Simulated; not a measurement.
# Zr4As4, r2SCAN: a self-consistent calculation at fixed positions

Program: an electronic-structure code (development build), plane waves with its own PAW datasets. The cell is strained, with displaced atoms. It was generated, and needn't be a real material.

## Input

Lengths are in Å, energies in eV and positions fractional. Keys for the starting density, mixing and convergence are left out.

```yaml
crystal:
  lattice:
    - [1.893695, 3.433215, 0.019589]
    - [-1.898015, 3.435709, -0.030223]
    - [0.168489, -0.020765, 13.100541]
  atoms:
    - { symbol: Zr, position: [0.33762, 0.335314, 0.116619] }
    - { symbol: Zr, position: [0.658265, 0.665252, 0.614932] }
    - { symbol: Zr, position: [0.350348, 0.309747, 0.386346] }
    - { symbol: Zr, position: [0.659018, 0.66456, 0.882482] }
    - { symbol: As, position: [0.992402, 0.006233, 0.999255] }
    - { symbol: As, position: [0.987447, 0.002909, 0.494977] }
    - { symbol: As, position: [0.667748, 0.672172, 0.247724] }
    - { symbol: As, position: [0.335784, 0.342718, 0.752514] }
kpoints:
  mp_grid: { grid: [5, 5, 2], shift: [0.5, 0.5, 0.5] }
magnetization:
  spin_polarized: false
scf:
  occupations: { method: fermi_dirac }
  lower_state_search: "off"
hamiltonian:
  pseudopotentials: { kind: paw }
  xc: r2scan
basis:
  ecutwfc: 500
```

## Result

- Free energy: -36248.8421 eV per cell, -4531.1053 eV per atom (its zero depends on the PAW datasets)
- Energy extrapolated to zero smearing: -36248.7995 eV per cell
- Valence electrons: 108
- k-points at the start of the run: 25
- Spin: not polarised

Electrons near each atom are the smooth valence density's integral over a sphere (radii in Å: Zr 1.40, As 1.40). The spheres may overlap, only waves up to 11 Å⁻¹ are summed, and the values aren't ionic charges.

| Atom | Electrons |
|---|---|
| Zr 1 | 9.96 |
| Zr 2 | 9.92 |
| Zr 3 | 10.00 |
| Zr 4 | 9.96 |
| As 5 | 14.49 |
| As 6 | 14.52 |
| As 7 | 14.25 |
| As 8 | 14.26 |

Long-wave Fourier components of the smooth valence density, as its integral over the cell times exp(-iG·r), in electrons:

| h k l | d, Å | Re | Im |
|---|---|---|---|
| 0 0 1 | 13.097 | 0.18 | -0.28 |
| 0 0 2 | 6.549 | 4.62 | 1.02 |
| 0 0 3 | 4.366 | -1.77 | -1.18 |
| 1 1 0 | 3.434 | -1.49 | 0.98 |
| 1 1 -1 | 3.325 | 3.72 | -1.61 |
| 0 1 0 | 3.321 | -1.82 | -0.57 |
| 1 1 1 | 3.320 | -3.15 | 0.90 |
| 1 0 0 | 3.317 | -3.72 | 1.61 |
| 0 0 4 | 3.274 | 17.7 | 1.56 |
| 0 1 -1 | 3.237 | -4.15 | 1.90 |
| 1 0 1 | 3.232 | 4.49 | -0.93 |
| 0 1 1 | 3.200 | 2.61 | -1.64 |
| 1 0 -1 | 3.200 | -3.97 | -0.12 |
| 1 1 -2 | 3.045 | 29.3 | -0.10 |

This state isn't known to be the ground state.
